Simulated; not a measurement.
# Te4Th2I4, PBE: a self-consistent calculation at fixed positions

Program: an electronic-structure code (development build), plane waves with its own PAW datasets. The cell is disordered. It was generated, and needn't be a real material.

## Input

Lengths are in Å, energies in eV and positions fractional. Keys for the starting density, mixing and convergence are left out.

```yaml
crystal:
  lattice:
    - [7.267315, 1.284431, -0.02717]
    - [-0.790386, 7.496233, -0.232298]
    - [0.309025, 1.179288, 7.349757]
  atoms:
    - { symbol: Te, position: [0.615867, 0.766444, 0.800223] }
    - { symbol: Te, position: [0.27882, 0.792892, 0.368375] }
    - { symbol: Th, position: [0.820705, 0.209502, 0.732513] }
    - { symbol: Th, position: [0.602632, 0.442208, 0.214371] }
    - { symbol: Te, position: [0.902106, 0.642892, 0.500732] }
    - { symbol: Te, position: [0.864071, 0.883116, 0.127046] }
    - { symbol: I, position: [0.428474, 0.058761, 0.036978] }
    - { symbol: I, position: [0.37249, 0.129694, 0.569646] }
    - { symbol: I, position: [0.14039, 0.402736, 0.017319] }
    - { symbol: I, position: [0.155995, 0.801548, 0.795074] }
kpoints:
  mp_grid: { grid: [3, 3, 3], shift: [0.5, 0.5, 0.0] }
magnetization:
  spin_polarized: false
scf:
  occupations: { method: fermi_dirac }
  lower_state_search: "off"
hamiltonian:
  pseudopotentials: { kind: paw }
  xc: pbe
basis:
  ecutwfc: 420
```

## Result

- Free energy: -84437.4956 eV per cell, -8443.7496 eV per atom (its zero depends on the PAW datasets)
- Energy extrapolated to zero smearing: -84437.3225 eV per cell
- Valence electrons: 156
- k-points at the start of the run: 14
- Spin: not polarised

Electrons near each atom are the smooth valence density's integral over a sphere (radii in Å: Te 1.40, Th 1.40, I 1.40). The spheres may overlap, only waves up to 11 Å⁻¹ are summed, and the values aren't ionic charges.

| Atom | Electrons |
|---|---|
| Te 1 | 13.93 |
| Te 2 | 13.94 |
| Th 3 | 8.32 |
| Th 4 | 8.31 |
| Te 5 | 13.96 |
| Te 6 | 13.92 |
| I 7 | 15.03 |
| I 8 | 15.04 |
| I 9 | 15.04 |
| I 10 | 15.03 |

Long-wave Fourier components of the smooth valence density, as its integral over the cell times exp(-iG·r), in electrons:

| h k l | d, Å | Re | Im |
|---|---|---|---|
| 0 1 0 | 7.470 | 17.7 | 25.7 |
| 0 0 1 | 7.382 | 12.1 | 9.08 |
| 1 0 0 | 7.350 | -1.81 | -13.5 |
| 0 1 1 | 5.593 | 2.65 | -0.99 |
| 1 1 0 | 5.411 | -23.9 | 5.21 |
| 1 0 1 | 5.363 | -0.46 | 1.23 |
| 1 -1 0 | 5.082 | -13.3 | -24.7 |
| 1 0 -1 | 5.067 | 0.17 | -0.48 |
| 0 1 -1 | 4.965 | 7.70 | -15.1 |
| 1 1 1 | 4.657 | 1.00 | 3.92 |
| 1 -1 -1 | 4.270 | 11.9 | 33.8 |
| 1 1 -1 | 4.120 | -15.8 | 14.0 |
| 1 -1 1 | 4.107 | 4.71 | 20.9 |
| 0 2 0 | 3.735 | -19.5 | 7.56 |

This state isn't known to be the ground state.
